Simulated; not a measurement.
# Si2C2PdFe3, a composed functional: a self-consistent calculation at fixed positions

Program: an electronic-structure code (development build), plane waves with its own PAW datasets. The cell is a stack of two films. It was generated, and needn't be a real material.

## Input

Lengths are in Å, energies in eV and positions fractional. Keys for the starting density, mixing and convergence are left out.

```yaml
crystal:
  lattice:
    - [3.315119, 0.08678, 0.017]
    - [0.112548, 4.221514, -0.03724]
    - [0.03154, -0.053273, 6.090072]
  atoms:
    - { symbol: Si, position: [0.77764, 0.026145, 0.161002] }
    - { symbol: Si, position: [0.240017, 0.511935, 0.320699] }
    - { symbol: C, position: [0.753154, 0.413668, 0.160132] }
    - { symbol: C, position: [0.27259, 0.933066, 0.310901] }
    - { symbol: Pd, position: [0.019901, 0.586073, 0.893985] }
    - { symbol: Fe, position: [0.508153, 0.100591, 0.853895] }
    - { symbol: Fe, position: [0.034045, 0.101832, 0.595689] }
    - { symbol: Fe, position: [0.516276, 0.594699, 0.620939] }
kpoints:
  mp_grid: { grid: [5, 4, 3], shift: [0.5, 0.5, 0.5] }
magnetization:
  spin_polarized: false
scf:
  occupations: { method: fermi_dirac }
  lower_state_search: "off"
hamiltonian:
  pseudopotentials: { kind: paw }
  xc: { exchange: r2scan, correlation: pbesol }
basis:
  ecutwfc: 500
```

## Result

- Free energy: -22242.5853 eV per cell, -2780.3232 eV per atom (its zero depends on the PAW datasets)
- Energy extrapolated to zero smearing: -22242.4222 eV per cell
- Valence electrons: 82
- k-points at the start of the run: 30
- Spin: not polarised

Electrons near each atom are the smooth valence density's integral over a sphere (radii in Å: Si 1.40, C 1.06, Pd 1.40, Fe 1.40). The spheres may overlap, only waves up to 11 Å⁻¹ are summed, and the values aren't ionic charges.

| Atom | Electrons |
|---|---|
| Si 1 | 5.04 |
| Si 2 | 4.65 |
| C 3 | 4.37 |
| C 4 | 4.21 |
| Pd 5 | 17.84 |
| Fe 6 | 16.23 |
| Fe 7 | 16.08 |
| Fe 8 | 16.24 |

Long-wave Fourier components of the smooth valence density, as its integral over the cell times exp(-iG·r), in electrons:

| h k l | d, Å | Re | Im |
|---|---|---|---|
| 0 0 1 | 6.089 | -0.29 | 28.5 |
| 0 1 0 | 4.217 | -1.69 | -1.57 |
| 0 1 -1 | 3.496 | -4.87 | 1.11 |
| 0 1 1 | 3.438 | -3.20 | -0.04 |
| 1 0 0 | 3.312 | -0.01 | -2.27 |
| 0 0 2 | 3.045 | 0.40 | -0.44 |
| 1 0 1 | 2.923 | 2.10 | 0.32 |
| 1 0 -1 | 2.896 | 0.54 | 6.99 |
| 1 1 0 | 2.674 | 0.70 | -4.11 |
| 1 -1 0 | 2.540 | -1.68 | -2.72 |
| 0 1 -2 | 2.490 | -1.38 | -1.59 |
| 1 1 -1 | 2.451 | -18.9 | 22.7 |
| 0 1 2 | 2.448 | -2.81 | 3.16 |
| 1 1 1 | 2.446 | -23.6 | 15.8 |

This state isn't known to be the ground state.
